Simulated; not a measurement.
# Sr2SbBeN6, LDA with spin-orbit coupling: a self-consistent calculation at fixed positions

Program: an electronic-structure code (development build), plane waves with its own PAW datasets. The cell is a known structure type with other elements put in, at an estimated volume. It was generated, and needn't be a real material.

## Input

Lengths are in Å, energies in eV and positions fractional. Keys for the starting density, mixing and convergence are left out.

```yaml
crystal:
  lattice:
    - [0.0, 5.434612, 0.0]
    - [5.434612, 0.0, 0.0]
    - [2.717306, 2.717306, -3.953026]
  atoms:
    - { symbol: Sr, position: [0.258, 0.758, 0.484] }
    - { symbol: Sr, position: [0.758, 0.258, 0.484] }
    - { symbol: Sb, position: [0.001, 0.001, 0.998] }
    - { symbol: Be, position: [0.496, 0.496, 0.008] }
    - { symbol: "N", position: [0.767, 0.767, 0.466] }
    - { symbol: "N", position: [0.232, 0.232, 0.536] }
    - { symbol: "N", position: [0.263, 0.263, 0.956] }
    - { symbol: "N", position: [0.263, 0.781, 0.956] }
    - { symbol: "N", position: [0.781, 0.781, 0.956] }
    - { symbol: "N", position: [0.781, 0.263, 0.956] }
kpoints:
  mp_grid: { grid: [4, 4, 5], shift: [0.5, 0.5, 0.5] }
magnetization:
  noncollinear: true
  spin_orbit: true
scf:
  occupations: { method: fermi_dirac }
hamiltonian:
  pseudopotentials: { kind: paw_fr }
  xc: lda
basis:
  ecutwfc: 420
```

## Result

- Free energy: -15550.7852 eV per cell, -1555.0785 eV per atom (its zero depends on the PAW datasets)
- Energy extrapolated to zero smearing: -15550.6390 eV per cell
- Valence electrons: 67
- k-points at the start of the run: 26
- Spin: spinor wavefunctions, with every site's spin moment under 0.01 μB

Electrons near each atom are the smooth valence density's integral over a sphere (radii in Å: Sr 1.40, Sb 1.40, Be 1.31, N 1.02). The spheres may overlap, only waves up to 11 Å⁻¹ are summed, and the values aren't ionic charges.

| Atom | Electrons |
|---|---|
| Sr 1 | 8.17 |
| Sr 2 | 8.17 |
| Sb 3 | 15.63 |
| Be 4 | 2.05 |
| N 5 | 4.80 |
| N 6 | 4.82 |
| N 7 | 4.79 |
| N 8 | 4.79 |
| N 9 | 4.79 |
| N 10 | 4.79 |

Long-wave Fourier components of the smooth valence density, as its integral over the cell times exp(-iG·r), in electrons:

| h k l | d, Å | Re | Im |
|---|---|---|---|
| 0 1 0 | 4.479 | 12.2 | -0.20 |
| 1 0 0 | 4.479 | 12.2 | -0.20 |
| 0 1 1 | 4.479 | 12.2 | 0.20 |
| 1 0 1 | 4.479 | 12.2 | 0.20 |
| 0 0 1 | 3.953 | 6.85 | 3.34 |
| 1 1 1 | 3.843 | 7.23 | 0.00 |
| 1 -1 0 | 3.843 | 7.23 | 0.00 |
| 1 1 0 | 2.755 | 10.7 | -0.95 |
| 1 -1 1 | 2.755 | 10.7 | 0.95 |
| 1 -1 -1 | 2.755 | 10.7 | -0.95 |
| 1 1 2 | 2.755 | 10.7 | 0.95 |
| 0 2 1 | 2.717 | 10.5 | 0.00 |
| 2 0 1 | 2.717 | 10.5 | 0.00 |
| 0 1 2 | 2.371 | 5.78 | 0.45 |

This state isn't known to be the ground state.
